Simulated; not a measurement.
# TiO3Eu, PBE: a self-consistent calculation at fixed positions

Program: an electronic-structure code (development build), plane waves with its own PAW datasets. The cell matches entry 2310755 of the Crystallography Open Database, at 0.993 times its volume per atom.

## Input

Lengths are in Å, energies in eV and positions fractional. Keys for the starting density, mixing and convergence are left out.

```yaml
crystal:
  lattice:
    - [3.895259, 0.0, 0.0]
    - [0.0, 3.895259, 0.0]
    - [0.0, 0.0, 3.895259]
  atoms:
    - { symbol: Ti, position: [0.5, 0.5, 0.5] }
    - { symbol: O, position: [0.5, 0.5, 0.0] }
    - { symbol: O, position: [0.0, 0.5, 0.5] }
    - { symbol: O, position: [0.5, 0.0, 0.5] }
    - { symbol: Eu, position: [0.0, 0.0, 0.0] }
kpoints:
  mp_grid: { grid: [5, 5, 5], shift: [0.5, 0.5, 0.5] }
magnetization:
  spin_polarized: false
scf:
  occupations: { method: fermi_dirac }
  lower_state_search: "off"
hamiltonian:
  pseudopotentials: { kind: paw }
  xc: pbe
basis:
  ecutwfc: 420
```

## Result

- Free energy: -12970.0918 eV per cell, -2594.0184 eV per atom (its zero depends on the PAW datasets)
- Energy extrapolated to zero smearing: -12969.7196 eV per cell
- Valence electrons: 47
- k-points at the start of the run: 10
- Spin: not polarised

Electrons near each atom are the smooth valence density's integral over a sphere (radii in Å: Ti 1.40, O 0.95, Eu 1.40). The spheres may overlap, only waves up to 11 Å⁻¹ are summed, and the values aren't ionic charges.

| Atom | Electrons |
|---|---|
| Ti 1 | 12.20 |
| O 2 | 5.74 |
| O 3 | 5.74 |
| O 4 | 5.74 |
| Eu 5 | 14.68 |

Long-wave Fourier components of the smooth valence density, as its integral over the cell times exp(-iG·r), in electrons:

| h k l | d, Å | Re | Im |
|---|---|---|---|
| 0 0 1 | 3.895 | -1.99 | 0.00 |
| 0 1 0 | 3.895 | -1.99 | 0.00 |
| 1 0 0 | 3.895 | -1.99 | 0.00 |
| 0 1 1 | 2.754 | 11.4 | 0.00 |
| 0 1 -1 | 2.754 | 11.4 | 0.00 |
| 1 0 1 | 2.754 | 11.4 | 0.00 |
| 1 0 -1 | 2.754 | 11.4 | 0.00 |
| 1 1 0 | 2.754 | 11.4 | 0.00 |
| 1 -1 0 | 2.754 | 11.4 | 0.00 |
| 1 1 1 | 2.249 | 12.1 | 0.00 |
| 1 1 -1 | 2.249 | 12.1 | 0.00 |
| 1 -1 1 | 2.249 | 12.1 | 0.00 |
| 1 -1 -1 | 2.249 | 12.1 | 0.00 |
| 0 0 2 | 1.948 | 19.1 | 0.00 |

This state isn't known to be the ground state.
